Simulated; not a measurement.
# F6Bi2, a composed functional: a self-consistent calculation at fixed positions

Program: an electronic-structure code (development build), plane waves with its own PAW datasets. The cell is disordered. It was generated, and needn't be a real material.

## Input

Lengths are in Å, energies in eV and positions fractional. Keys for the starting density, mixing and convergence are left out.

```yaml
crystal:
  lattice:
    - [4.653587, -0.432571, -0.515158]
    - [-0.649871, 4.925803, 0.316224]
    - [0.291444, 0.558139, 4.617149]
  atoms:
    - { symbol: F, position: [0.80613, 0.751226, 0.233428] }
    - { symbol: F, position: [0.624456, 0.883347, 0.870644] }
    - { symbol: F, position: [0.446403, 0.53631, 0.11808] }
    - { symbol: F, position: [0.491561, 0.844627, 0.401173] }
    - { symbol: Bi, position: [0.081569, 0.739911, 0.776501] }
    - { symbol: Bi, position: [0.486924, 0.340874, 0.651035] }
    - { symbol: F, position: [0.009585, 0.316093, 0.189342] }
    - { symbol: F, position: [0.240591, 0.052337, 0.178281] }
kpoints:
  mp_grid: { grid: [4, 4, 4], shift: [0.0, 0.5, 0.0] }
magnetization:
  spin_polarized: false
scf:
  occupations: { method: fermi_dirac }
  lower_state_search: "off"
hamiltonian:
  pseudopotentials: { kind: paw }
  xc:
    exchange: { pbe: { weight: 1.0, kappa: 0.488, mu: 0.2787 } }
    correlation: pbe
basis:
  ecutwfc: 420
```

## Result

- Free energy: -29788.4878 eV per cell, -3723.5610 eV per atom (its zero depends on the PAW datasets)
- Energy extrapolated to zero smearing: -29788.3786 eV per cell
- Valence electrons: 72
- k-points at the start of the run: 32
- Spin: not polarised

Electrons near each atom are the smooth valence density's integral over a sphere (radii in Å: F 0.96, Bi 1.40). The spheres may overlap, only waves up to 11 Å⁻¹ are summed, and the values aren't ionic charges.

| Atom | Electrons |
|---|---|
| F 1 | 6.61 |
| F 2 | 6.67 |
| F 3 | 6.65 |
| F 4 | 6.61 |
| Bi 5 | 12.48 |
| Bi 6 | 12.47 |
| F 7 | 6.56 |
| F 8 | 6.57 |

Long-wave Fourier components of the smooth valence density, as its integral over the cell times exp(-iG·r), in electrons:

| h k l | d, Å | Re | Im |
|---|---|---|---|
| 0 1 0 | 4.782 | -1.03 | 11.2 |
| 0 0 1 | 4.589 | 5.13 | -1.82 |
| 1 0 0 | 4.578 | -9.14 | -4.83 |
| 1 -1 0 | 3.746 | 7.41 | -3.43 |
| 0 1 1 | 3.623 | -2.34 | 1.17 |
| 1 0 -1 | 3.272 | 6.21 | 2.49 |
| 1 0 1 | 3.210 | 6.55 | -3.86 |
| 1 -1 -1 | 3.132 | -7.81 | 11.6 |
| 0 1 -1 | 3.068 | 2.64 | 4.60 |
| 1 1 0 | 2.993 | -4.85 | 1.91 |
| 1 -1 1 | 2.716 | 12.4 | -2.44 |
| 1 1 1 | 2.618 | -20.5 | 5.90 |
| 1 1 -1 | 2.409 | 17.2 | -8.74 |
| 0 2 0 | 2.391 | -9.34 | 12.3 |

This state isn't known to be the ground state.
